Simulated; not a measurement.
# CAs, a composed functional: a self-consistent calculation at fixed positions

Program: an electronic-structure code (development build), plane waves with its own PAW datasets. The cell is a known structure type with other elements put in, then strained and with its atoms displaced. It was generated, and needn't be a real material.

## Input

Lengths are in Å, energies in eV and positions fractional. Keys for the starting density, mixing and convergence are left out.

```yaml
crystal:
  lattice:
    - [0.075605, 2.46508, 2.330561]
    - [2.533182, 0.010766, 2.395401]
    - [2.501846, 2.498584, 0.042102]
  atoms:
    - { symbol: C, position: [0.033143, 0.915434, 0.023195] }
    - { symbol: As, position: [0.445226, 0.44383, 0.555276] }
kpoints:
  mp_grid: { grid: [7, 6, 6], shift: [0.5, 0.5, 0.0] }
magnetization:
  spin_polarized: false
scf:
  occupations: { method: fermi_dirac }
  lower_state_search: "off"
hamiltonian:
  pseudopotentials: { kind: paw }
  xc: { exchange: slater, correlation: vwn5 }
basis:
  ecutwfc: 420
```

## Result

- Free energy: -5013.4814 eV per cell, -2506.7407 eV per atom (its zero depends on the PAW datasets)
- Energy extrapolated to zero smearing: -5013.4684 eV per cell
- Valence electrons: 19
- k-points at the start of the run: 126
- Spin: not polarised

Electrons near each atom are the smooth valence density's integral over a sphere (radii in Å: C 1.06, As 1.40). The spheres may overlap, only waves up to 11 Å⁻¹ are summed, and the values aren't ionic charges.

| Atom | Electrons |
|---|---|
| C 1 | 3.37 |
| As 2 | 13.81 |

Long-wave Fourier components of the smooth valence density, as its integral over the cell times exp(-iG·r), in electrons:

| h k l | d, Å | Re | Im |
|---|---|---|---|
| 1 1 1 | 2.855 | -6.93 | -2.92 |
| 0 1 0 | 2.841 | -7.16 | -2.23 |
| 0 0 1 | 2.788 | -6.85 | 2.92 |
| 1 0 0 | 2.739 | -6.83 | -3.56 |
| 0 1 1 | 2.478 | 10.3 | 0.70 |
| 1 0 1 | 2.476 | 10.3 | -0.63 |
| 1 1 0 | 2.340 | 7.85 | 5.81 |
| 1 1 2 | 1.768 | 7.01 | 0.04 |
| 1 2 1 | 1.740 | 5.24 | 4.43 |
| 1 -1 0 | 1.736 | 6.67 | -0.52 |
| 0 1 -1 | 1.709 | 5.12 | 4.29 |
| 2 1 1 | 1.692 | 5.22 | 3.80 |
| 1 0 -1 | 1.665 | 5.10 | 3.69 |
| 1 2 2 | 1.511 | -4.48 | -1.67 |

This state isn't known to be the ground state.
